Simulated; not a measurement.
# NaF6Sb, a composed functional: a self-consistent calculation at fixed positions

Program: an electronic-structure code (development build), plane waves with its own PAW datasets. The cell is a known structure type with other elements put in, at an estimated volume. It was generated, and needn't be a real material.

## Input

Lengths are in Å, energies in eV and positions fractional. Keys for the starting density, mixing and convergence are left out.

```yaml
crystal:
  lattice:
    - [0.0, 3.941434, 3.941434]
    - [3.941434, 0.0, 3.941434]
    - [3.941434, 3.941434, 0.0]
  atoms:
    - { symbol: Na, position: [0.5, 0.5, 0.5] }
    - { symbol: F, position: [0.7971, 0.2029, 0.2029] }
    - { symbol: F, position: [0.2029, 0.7971, 0.2029] }
    - { symbol: F, position: [0.2029, 0.7971, 0.7971] }
    - { symbol: F, position: [0.7971, 0.2029, 0.7971] }
    - { symbol: F, position: [0.2029, 0.2029, 0.7971] }
    - { symbol: F, position: [0.7971, 0.7971, 0.2029] }
    - { symbol: Sb, position: [0.0, 0.0, 0.0] }
kpoints:
  mp_grid: { grid: [4, 4, 4], shift: [0.0, 0.0, 0.0] }
magnetization:
  spin_polarized: false
scf:
  occupations: { method: fermi_dirac }
  lower_state_search: "off"
hamiltonian:
  pseudopotentials: { kind: paw }
  xc: { exchange: { slater: 0.83, b88: 0.17 }, correlation: lda }
basis:
  ecutwfc: 420
```

## Result

- Free energy: -12625.5612 eV per cell, -1578.1951 eV per atom (its zero depends on the PAW datasets)
- Energy extrapolated to zero smearing: -12625.5612 eV per cell
- Valence electrons: 66
- k-points at the start of the run: 8
- Spin: not polarised

Electrons near each atom are the smooth valence density's integral over a sphere (radii in Å: Na 1.40, F 0.96, Sb 1.40). The spheres may overlap, only waves up to 11 Å⁻¹ are summed, and the values aren't ionic charges.

| Atom | Electrons |
|---|---|
| Na 1 | 8.30 |
| F 2 | 7.05 |
| F 3 | 7.05 |
| F 4 | 7.05 |
| F 5 | 7.05 |
| F 6 | 7.05 |
| F 7 | 7.05 |
| Sb 8 | 20.90 |

Long-wave Fourier components of the smooth valence density, as its integral over the cell times exp(-iG·r), in electrons:

| h k l | d, Å | Re | Im |
|---|---|---|---|
| 0 1 0 | 4.551 | 14.7 | 0.00 |
| 1 0 0 | 4.551 | 14.7 | 0.00 |
| 1 1 1 | 4.551 | 14.7 | 0.00 |
| 0 0 1 | 4.551 | 14.7 | 0.00 |
| 1 1 0 | 3.941 | 32.1 | 0.00 |
| 0 1 1 | 3.941 | 32.1 | 0.00 |
| 1 0 1 | 3.941 | 32.1 | 0.00 |
| 0 1 -1 | 2.787 | 7.75 | 0.00 |
| 1 0 -1 | 2.787 | 7.75 | 0.00 |
| 1 2 1 | 2.787 | 7.75 | 0.00 |
| 1 -1 0 | 2.787 | 7.75 | 0.00 |
| 2 1 1 | 2.787 | 7.75 | 0.00 |
| 1 1 2 | 2.787 | 7.75 | 0.00 |
| 0 2 1 | 2.377 | -0.53 | 0.00 |

This state isn't known to be the ground state.
